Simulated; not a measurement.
# Si4Er4Al2, r2SCAN: a self-consistent calculation at fixed positions

Program: an electronic-structure code (development build), plane waves with its own PAW datasets. The cell matches entry 1526750 of the Crystallography Open Database, at 0.994 times its volume per atom.

## Input

Lengths are in Å, energies in eV and positions fractional. Keys for the starting density, mixing and convergence are left out.

```yaml
crystal:
  lattice:
    - [-8.51054839, 5.70662753, 4.00232262]
    - [4.25527419, -2.85331377, 2.00116131]
    - [4.25527419, 2.85331377, -2.00116131]
  atoms:
    - { symbol: Si, position: [0.395, 0.5, 0.29] }
    - { symbol: Si, position: [0.895, 0.5, 0.29] }
    - { symbol: Si, position: [0.105, 0.5, 0.71] }
    - { symbol: Si, position: [0.605, 0.5, 0.71] }
    - { symbol: Er, position: [0.25, 0.21218, 0.71218], spin: 3.0 }
    - { symbol: Er, position: [0.75, 0.21218, 0.71218], spin: 3.0 }
    - { symbol: Er, position: [0.25, 0.78782, 0.28782], spin: 3.0 }
    - { symbol: Er, position: [0.75, 0.78782, 0.28782], spin: 3.0 }
    - { symbol: Al, position: [0.0, 0.0, 0.0] }
    - { symbol: Al, position: [0.5, 0.0, 0.0] }
kpoints:
  mp_grid: { grid: [3, 5, 4], shift: [0.0, 0.5, 0.0] }
magnetization:
  spin_polarized: true
scf:
  occupations: { method: gaussian, width: 0.0487 }
hamiltonian:
  pseudopotentials: { kind: paw }
  xc: r2scan
basis:
  ecutwfc: 500
```

## Result

- Free energy: -52043.0012 eV per cell, -5204.3001 eV per atom (its zero depends on the PAW datasets)
- Energy extrapolated to zero smearing: -52042.9983 eV per cell
- Valence electrons: 110
- k-points at the start of the run: 31 (the crystal's symmetry wasn't imposed)
- Spin: collinear
- Total spin moment of the cell: about 11.9 μB

Electrons near each atom are the smooth valence density's integral over a sphere (radii in Å: Si 1.40, Er 1.40, Al 1.40). The spheres may overlap, only waves up to 11 Å⁻¹ are summed, and the values aren't ionic charges. The spin moments are the program's own, from other spheres that don't overlap.

| Atom | Electrons | Spin moment, μB |
|---|---|---|
| Si 1 | 3.56 | -0.02 |
| Si 2 | 3.56 | -0.02 |
| Si 3 | 3.56 | -0.02 |
| Si 4 | 3.56 | -0.02 |
| Er 5 | 19.90 | 2.99 |
| Er 6 | 19.90 | 2.99 |
| Er 7 | 19.90 | 2.99 |
| Er 8 | 19.90 | 2.99 |
| Al 9 | 2.18 | -0.02 |
| Al 10 | 2.18 | -0.02 |

Long-wave Fourier components of the smooth valence density, as its integral over the cell times exp(-iG·r), in electrons:

| h k l | d, Å | Re | Im |
|---|---|---|---|
| 2 -1 0 | 4.740 | -16.3 | 0.00 |
| 0 0 1 | 4.740 | -16.3 | 0.00 |
| 2 -1 -1 | 4.255 | -50.3 | 0.00 |
| 2 0 -1 | 3.622 | 10.2 | 0.00 |
| 0 1 0 | 3.622 | 10.2 | 0.00 |
| 0 1 -1 | 3.277 | -57.8 | 0.00 |
| 2 0 0 | 3.277 | -57.9 | 0.00 |
| 2 -1 1 | 2.853 | 52.8 | 0.00 |
| 2 0 -2 | 2.596 | 46.9 | 0.00 |
| 4 -1 -1 | 2.596 | 46.9 | 0.00 |
| 2 -2 0 | 2.596 | 46.9 | 0.00 |
| 0 1 1 | 2.596 | 46.9 | 0.00 |
| 4 -2 -1 | 2.540 | 32.8 | 0.00 |
| 2 -1 -2 | 2.540 | 32.8 | 0.00 |

This state isn't known to be the ground state. An open f shell has many self-consistent states, and a run often ends in a higher one.
